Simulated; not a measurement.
# I6CdPt, r2SCAN: a self-consistent calculation at fixed positions

Program: an electronic-structure code (development build), plane waves with its own PAW datasets. The cell is a known structure type with other elements put in, then strained and with its atoms displaced. It was generated, and needn't be a real material.

## Input

Lengths are in Å, energies in eV and positions fractional. Keys for the starting density, mixing and convergence are left out.

```yaml
crystal:
  lattice:
    - [7.171102, -0.030095, 0.041312]
    - [-3.611614, 6.266724, -0.041192]
    - [-3.554894, 2.076356, 6.839885]
  atoms:
    - { symbol: I, position: [0.259447, 0.090976, 0.789833] }
    - { symbol: I, position: [0.911319, 0.372544, 0.787927] }
    - { symbol: I, position: [0.61461, 0.743225, 0.79092] }
    - { symbol: I, position: [0.762358, 0.912287, 0.217353] }
    - { symbol: I, position: [0.084739, 0.623421, 0.219922] }
    - { symbol: I, position: [0.383365, 0.245697, 0.223504] }
    - { symbol: Cd, position: [0.492692, 0.498816, 0.496254] }
    - { symbol: Pt, position: [0.984829, 0.005842, 0.992514] }
kpoints:
  mp_grid: { grid: [3, 3, 3], shift: [0.0, 0.0, 0.0] }
magnetization:
  spin_polarized: false
scf:
  occupations: { method: fermi_dirac }
  lower_state_search: "off"
hamiltonian:
  pseudopotentials: { kind: paw }
  xc: r2scan
basis:
  ecutwfc: 500
```

## Result

- Free energy: -65974.9210 eV per cell, -8246.8651 eV per atom (its zero depends on the PAW datasets)
- Energy extrapolated to zero smearing: -65974.9092 eV per cell
- Valence electrons: 140
- k-points at the start of the run: 14
- Spin: not polarised

Electrons near each atom are the smooth valence density's integral over a sphere (radii in Å: I 1.40, Cd 1.40, Pt 1.40). The spheres may overlap, only waves up to 11 Å⁻¹ are summed, and the values aren't ionic charges.

| Atom | Electrons |
|---|---|
| I 1 | 15.05 |
| I 2 | 15.08 |
| I 3 | 15.06 |
| I 4 | 15.11 |
| I 5 | 15.04 |
| I 6 | 15.04 |
| Cd 7 | 18.46 |
| Pt 8 | 16.96 |

Long-wave Fourier components of the smooth valence density, as its integral over the cell times exp(-iG·r), in electrons:

| h k l | d, Å | Re | Im |
|---|---|---|---|
| 0 0 1 | 6.867 | 17.5 | -0.29 |
| 0 1 0 | 5.993 | 1.79 | -1.24 |
| 1 -1 -1 | 5.953 | 3.63 | 2.23 |
| 1 0 0 | 5.946 | 1.25 | 0.79 |
| 1 -1 0 | 5.370 | 38.7 | 1.21 |
| 0 1 1 | 5.329 | 39.8 | 0.16 |
| 1 0 -1 | 5.295 | 37.8 | 3.82 |
| 0 1 -1 | 3.988 | 23.6 | -0.33 |
| 1 0 1 | 3.974 | 24.4 | 1.69 |
| 1 -1 -2 | 3.947 | 24.0 | 1.33 |
| 1 -2 -1 | 3.616 | -6.27 | 1.75 |
| 1 1 0 | 3.590 | -5.48 | 1.71 |
| 2 -1 -1 | 3.585 | -8.22 | 4.29 |
| 1 -1 1 | 3.460 | -4.63 | 0.79 |

This state isn't known to be the ground state.
